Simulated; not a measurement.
# Co2Sb2, PBE +U: a self-consistent calculation at fixed positions

Program: an electronic-structure code (development build), plane waves with its own PAW datasets. The cell is a known structure type with other elements put in, at an estimated volume. It was generated, and needn't be a real material.

## Input

Lengths are in Å, energies in eV and positions fractional. Keys for the starting density, mixing and convergence are left out.

```yaml
crystal:
  lattice:
    - [5.40532167, 2.70266083, 2.70266083]
    - [2.70266083, 5.40532167, 2.70266083]
    - [2.70266083, 2.70266083, 5.40532167]
  atoms:
    - { symbol: Co, position: [0.0, 0.0, 0.0], spin: 4.0 }
    - { symbol: Co, position: [0.5, 0.5, 0.5], spin: 4.0 }
    - { symbol: Sb, position: [0.25, 0.25, 0.25] }
    - { symbol: Sb, position: [0.75, 0.75, 0.75] }
kpoints:
  mp_grid: { grid: [6, 6, 6], shift: [0.5, 0.5, 0.5] }
magnetization:
  spin_polarized: true
scf:
  occupations: { method: fermi_dirac }
hamiltonian:
  pseudopotentials: { kind: paw }
  xc: pbe
  hubbard:
    projectors: all-electron-ortho-atomic
    sites: [{ species: Co, l: d, u_eff: 2.36 }]
basis:
  ecutwfc: 420
```

## Result

- Free energy: -23217.2608 eV per cell, -5804.3152 eV per atom (its zero depends on the PAW datasets)
- Energy extrapolated to zero smearing: -23217.2228 eV per cell
- Valence electrons: 64
- k-points at the start of the run: 108 (the crystal's symmetry wasn't imposed)
- Spin: collinear
- Total spin moment of the cell: about 3.0 μB

Electrons near each atom are the smooth valence density's integral over a sphere (radii in Å: Co 1.39, Sb 1.40). The spheres may overlap, only waves up to 11 Å⁻¹ are summed, and the values aren't ionic charges. The spin moments are the program's own, from other spheres that don't overlap.

| Atom | Electrons | Spin moment, μB |
|---|---|---|
| Co 1 | 16.48 | 1.64 |
| Co 2 | 16.48 | 1.64 |
| Sb 3 | 13.21 | -0.08 |
| Sb 4 | 13.21 | -0.08 |

Long-wave Fourier components of the smooth valence density, as the integral over the cell of the density times exp(-iG·r), in electrons:

| h k l | d, Å | Re | Im |
|---|---|---|---|
| 1 0 1 | 3.121 | 7.38 | 0.00 |
| 1 1 0 | 3.121 | 7.38 | 0.00 |
| 0 1 1 | 3.121 | 7.38 | 0.00 |
| 2 2 2 | 3.121 | 7.38 | 0.00 |
| 2 1 1 | 2.703 | 39.7 | 0.00 |
| 1 1 2 | 2.703 | 39.9 | 0.00 |
| 1 2 1 | 2.703 | 39.9 | 0.00 |
| 1 0 -1 | 1.911 | 29.5 | 0.00 |
| 1 -1 0 | 1.911 | 29.5 | 0.00 |
| 0 1 -1 | 1.911 | 29.5 | 0.00 |
| 3 2 3 | 1.911 | 29.5 | 0.00 |
| 3 3 2 | 1.911 | 29.5 | 0.00 |
| 2 3 3 | 1.911 | 29.5 | 0.00 |
| 2 0 0 | 1.630 | 6.67 | 0.00 |

This state isn't known to be the ground state.
